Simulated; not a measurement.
# ZrAs, a composed functional: a self-consistent calculation at fixed positions

Program: an electronic-structure code (development build), plane waves with its own PAW datasets. The cell is a known structure type with other elements put in, then strained and with its atoms displaced. It was generated, and needn't be a real material.

## Input

Lengths are in Å, energies in eV and positions fractional. Keys for the starting density, mixing and convergence are left out.

```yaml
crystal:
  lattice:
    - [0.010026, 2.647625, 2.693162]
    - [2.682026, 0.026848, 2.676339]
    - [2.701404, 2.65018, 0.007471]
  atoms:
    - { symbol: Zr, position: [0.021812, 0.985601, 0.925026] }
    - { symbol: As, position: [0.52984, 0.470489, 0.543429] }
kpoints:
  mp_grid: { grid: [6, 6, 6], shift: [0.5, 0.5, 0.5] }
magnetization:
  spin_polarized: false
scf:
  occupations: { method: fermi_dirac }
  lower_state_search: "off"
hamiltonian:
  pseudopotentials: { kind: paw }
  xc:
    exchange: { pbe: { weight: 1.0, kappa: 0.856, mu: 0.1572 } }
    correlation: lyp
basis:
  ecutwfc: 420
```

## Result

- Free energy: -8968.3772 eV per cell, -4484.1886 eV per atom (its zero depends on the PAW datasets)
- Energy extrapolated to zero smearing: -8968.3563 eV per cell
- Valence electrons: 27
- k-points at the start of the run: 108
- Spin: not polarised

Electrons near each atom are the smooth valence density's integral over a sphere (radii in Å: Zr 1.40, As 1.40). The spheres may overlap, only waves up to 11 Å⁻¹ are summed, and the values aren't ionic charges.

| Atom | Electrons |
|---|---|
| Zr 1 | 10.35 |
| As 2 | 14.72 |

Long-wave Fourier components of the smooth valence density, as its integral over the cell times exp(-iG·r), in electrons:

| h k l | d, Å | Re | Im |
|---|---|---|---|
| 1 1 1 | 3.097 | -4.35 | 5.41 |
| 0 0 1 | 3.086 | -4.48 | 5.63 |
| 1 0 0 | 3.082 | -4.09 | 1.09 |
| 0 1 0 | 3.056 | -4.06 | -1.35 |
| 0 1 1 | 2.687 | 13.7 | 1.94 |
| 1 1 0 | 2.681 | 14.5 | -0.26 |
| 1 0 1 | 2.635 | 13.0 | -2.45 |
| 1 0 -1 | 1.901 | 9.10 | -1.03 |
| 1 2 1 | 1.894 | 9.19 | 0.77 |
| 1 1 2 | 1.892 | 7.52 | -1.36 |
| 2 1 1 | 1.888 | 8.67 | -2.24 |
| 1 -1 0 | 1.871 | 8.76 | -3.03 |
| 0 1 -1 | 1.871 | 8.49 | 1.96 |
| 0 1 2 | 1.622 | -4.23 | 3.63 |

This state isn't known to be the ground state.
